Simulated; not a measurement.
# Lu2Sr2Cu2S6, a composed functional: a self-consistent calculation at fixed positions

Program: an electronic-structure code (development build), plane waves with its own PAW datasets. The cell matches entry 2021612 of the Crystallography Open Database, at 1.029 times its volume per atom.

## Input

Lengths are in Å, energies in eV and positions fractional. Keys for the starting density, mixing and convergence are left out.

```yaml
crystal:
  lattice:
    - [1.97425242, 6.53722756, 0.0]
    - [1.97425242, -6.53722756, 0.0]
    - [0.0, 0.0, -10.11658983]
  atoms:
    - { symbol: Lu, position: [0.0, 0.0, 0.0] }
    - { symbol: Lu, position: [0.0, 0.0, 0.5] }
    - { symbol: Sr, position: [0.74784, 0.25216, 0.75] }
    - { symbol: Sr, position: [0.25216, 0.74784, 0.25] }
    - { symbol: Cu, position: [0.47066, 0.52934, 0.75] }
    - { symbol: Cu, position: [0.52934, 0.47066, 0.25] }
    - { symbol: S, position: [0.36458, 0.63542, 0.9363] }
    - { symbol: S, position: [0.63542, 0.36458, 0.4363] }
    - { symbol: S, position: [0.63542, 0.36458, 0.0637] }
    - { symbol: S, position: [0.36458, 0.63542, 0.5637] }
    - { symbol: S, position: [0.0758, 0.9242, 0.75] }
    - { symbol: S, position: [0.9242, 0.0758, 0.25] }
kpoints:
  mp_grid: { grid: [5, 5, 2], shift: [0.0, 0.0, 0.5] }
magnetization:
  spin_polarized: false
scf:
  occupations: { method: fermi_dirac }
  lower_state_search: "off"
hamiltonian:
  pseudopotentials: { kind: paw }
  xc:
    exchange: { pbe: { weight: 1.0, kappa: 0.763, mu: 0.2193 } }
    correlation: pbe
basis:
  ecutwfc: 420
```

## Result

- Free energy: -55227.6770 eV per cell, -4602.3064 eV per atom (its zero depends on the PAW datasets)
- Energy extrapolated to zero smearing: -55227.6769 eV per cell
- Valence electrons: 144
- k-points at the start of the run: 9
- Spin: not polarised

Electrons near each atom are the smooth valence density's integral over a sphere (radii in Å: Lu 1.40, Sr 1.40, Cu 1.40, S 1.32). The spheres may overlap, only waves up to 11 Å⁻¹ are summed, and the values aren't ionic charges.

| Atom | Electrons |
|---|---|
| Lu 1 | 22.85 |
| Lu 2 | 22.85 |
| Sr 3 | 7.99 |
| Sr 4 | 7.99 |
| Cu 5 | 18.70 |
| Cu 6 | 18.70 |
| S 7 | 5.40 |
| S 8 | 5.40 |
| S 9 | 5.40 |
| S 10 | 5.40 |
| S 11 | 5.48 |
| S 12 | 5.48 |

Long-wave Fourier components of the smooth valence density, as its integral over the cell times exp(-iG·r), in electrons:

| h k l | d, Å | Re | Im |
|---|---|---|---|
| 1 -1 0 | 6.537 | 65.4 | 0.00 |
| 1 -1 1 | 5.491 | -11.7 | 0.00 |
| 1 -1 -1 | 5.491 | 11.7 | 0.00 |
| 0 0 2 | 5.058 | -2.21 | 0.00 |
| 1 -1 2 | 4.000 | 15.5 | 0.00 |
| 1 -1 -2 | 4.000 | 15.5 | 0.00 |
| 0 1 0 | 3.780 | 3.82 | 0.00 |
| 1 0 0 | 3.780 | 3.82 | 0.00 |
| 0 1 1 | 3.541 | -1.91 | 0.00 |
| 0 1 -1 | 3.541 | 1.91 | 0.00 |
| 1 0 1 | 3.541 | 1.91 | 0.00 |
| 1 0 -1 | 3.541 | -1.91 | 0.00 |
| 2 -2 0 | 3.269 | 54.5 | 0.00 |
| 2 -2 1 | 3.110 | -13.9 | 0.00 |

This state isn't known to be the ground state.
